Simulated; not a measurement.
# KYS2, PBE: a self-consistent calculation at fixed positions

Program: an electronic-structure code (development build), plane waves with its own PAW datasets. The cell is a known structure type with other elements put in, then strained and with its atoms displaced. It was generated, and needn't be a real material.

## Input

Lengths are in Å, energies in eV and positions fractional. Keys for the starting density, mixing and convergence are left out.

```yaml
crystal:
  lattice:
    - [1.985034, 3.428943, 0.006484]
    - [-1.903951, 3.38213, 0.026569]
    - [-0.063017, -2.236162, 7.057447]
  atoms:
    - { symbol: K, position: [0.973404, 0.04673, 0.038261] }
    - { symbol: "Y", position: [0.557056, 0.404491, 0.518984] }
    - { symbol: S, position: [0.230974, 0.209742, 0.738584] }
    - { symbol: S, position: [0.737674, 0.764141, 0.267106] }
kpoints:
  mp_grid: { grid: [5, 5, 3], shift: [0.5, 0.0, 0.0] }
magnetization:
  spin_polarized: false
scf:
  occupations: { method: gaussian, width: 0.039 }
  lower_state_search: "off"
hamiltonian:
  pseudopotentials: { kind: paw }
  xc: pbe
basis:
  ecutwfc: 420
```

## Result

- Free energy: -7197.3321 eV per cell, -1799.3330 eV per atom (its zero depends on the PAW datasets)
- Energy extrapolated to zero smearing: -7197.3321 eV per cell
- Valence electrons: 32
- k-points at the start of the run: 38
- Spin: not polarised

Electrons near each atom are the smooth valence density's integral over a sphere (radii in Å: K 1.40, Y 1.40, S 1.32). The spheres may overlap, only waves up to 11 Å⁻¹ are summed, and the values aren't ionic charges.

| Atom | Electrons |
|---|---|
| K 1 | 7.99 |
| Y 2 | 8.86 |
| S 3 | 5.42 |
| S 4 | 5.43 |

Long-wave Fourier components of the smooth valence density, as the integral over the cell of the density times exp(-iG·r), in electrons:

| h k l | d, Å | Re | Im |
|---|---|---|---|
| 0 0 1 | 7.068 | -2.48 | -0.78 |
| 0 0 2 | 3.534 | 4.32 | -3.89 |
| 1 0 0 | 3.366 | 0.16 | 3.04 |
| 1 1 -1 | 3.356 | -0.60 | -1.59 |
| 0 1 0 | 3.308 | 1.62 | -4.79 |
| 1 0 -1 | 3.252 | 4.43 | 0.06 |
| 1 1 0 | 3.251 | 4.99 | -0.40 |
| 0 1 -1 | 3.175 | 3.62 | 2.85 |
| 1 0 1 | 2.864 | 14.2 | -2.18 |
| 1 1 -2 | 2.852 | 13.8 | 5.00 |
| 0 1 1 | 2.845 | 13.2 | 0.12 |
| 1 1 1 | 2.668 | 0.94 | -1.96 |
| 1 0 -2 | 2.664 | -0.19 | 3.37 |
| 0 1 -2 | 2.607 | 1.47 | -2.53 |

This state isn't known to be the ground state.
